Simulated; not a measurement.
# Mg3P3Ce3, PBE: a self-consistent calculation at fixed positions

Program: an electronic-structure code (development build), plane waves with its own PAW datasets. The cell is a known structure type with other elements put in, then strained and with its atoms displaced. It was generated, and needn't be a real material.

## Input

Lengths are in Å, energies in eV and positions fractional. Keys for the starting density, mixing and convergence are left out.

```yaml
crystal:
  lattice:
    - [3.592172, 6.302977, 0.020107]
    - [-3.691798, 6.360496, 0.001386]
    - [0.011457, 0.007594, 4.451379]
  atoms:
    - { symbol: Mg, position: [0.770731, 0.232637, 0.492695] }
    - { symbol: Mg, position: [0.270685, 0.989621, 0.501374] }
    - { symbol: Mg, position: [0.98694, 0.754323, 0.445711] }
    - { symbol: P, position: [0.056839, 0.974592, 0.019569] }
    - { symbol: P, position: [0.645475, 0.680652, 0.467994] }
    - { symbol: P, position: [0.361349, 0.342225, 0.567742] }
    - { symbol: Ce, position: [0.41055, 0.647687, 0.982645] }
    - { symbol: Ce, position: [0.586743, 0.014353, 0.957928] }
    - { symbol: Ce, position: [0.956046, 0.393743, 0.970205] }
kpoints:
  mp_grid: { grid: [3, 3, 4], shift: [0.5, 0.5, 0.5] }
magnetization:
  spin_polarized: false
scf:
  occupations: { method: fermi_dirac }
  lower_state_search: "off"
hamiltonian:
  pseudopotentials: { kind: paw }
  xc: pbe
basis:
  ecutwfc: 420
```

## Result

- Free energy: -27770.3988 eV per cell, -3085.5999 eV per atom (its zero depends on the PAW datasets)
- Energy extrapolated to zero smearing: -27770.0513 eV per cell
- Valence electrons: 81
- k-points at the start of the run: 18
- Spin: not polarised

Electrons near each atom are the smooth valence density's integral over a sphere (radii in Å: Mg 1.40, P 1.39, Ce 1.40). The spheres may overlap, only waves up to 11 Å⁻¹ are summed, and the values aren't ionic charges.

| Atom | Electrons |
|---|---|
| Mg 1 | 9.03 |
| Mg 2 | 9.13 |
| Mg 3 | 8.92 |
| P 4 | 4.67 |
| P 5 | 4.57 |
| P 6 | 4.40 |
| Ce 7 | 9.54 |
| Ce 8 | 9.37 |
| Ce 9 | 9.39 |

Long-wave Fourier components of the smooth valence density, as its integral over the cell times exp(-iG·r), in electrons:

| h k l | d, Å | Re | Im |
|---|---|---|---|
| 0 1 0 | 6.357 | 6.66 | 2.43 |
| 1 1 0 | 6.331 | 4.63 | -6.17 |
| 1 0 0 | 6.271 | 0.70 | 1.86 |
| 0 0 1 | 4.451 | -5.18 | 1.47 |
| 1 2 0 | 3.677 | -5.82 | -0.41 |
| 0 1 -1 | 3.651 | -10.3 | 1.08 |
| 1 1 1 | 3.647 | -3.67 | -5.41 |
| 1 -1 0 | 3.642 | -11.5 | -3.28 |
| 0 1 1 | 3.642 | -2.32 | 0.24 |
| 1 0 1 | 3.640 | -5.20 | -4.46 |
| 1 1 -1 | 3.635 | -6.23 | -1.52 |
| 2 1 0 | 3.627 | -6.09 | 2.24 |
| 1 0 -1 | 3.619 | -7.14 | 3.85 |
| 0 2 0 | 3.178 | -2.88 | -0.05 |

This state isn't known to be the ground state.
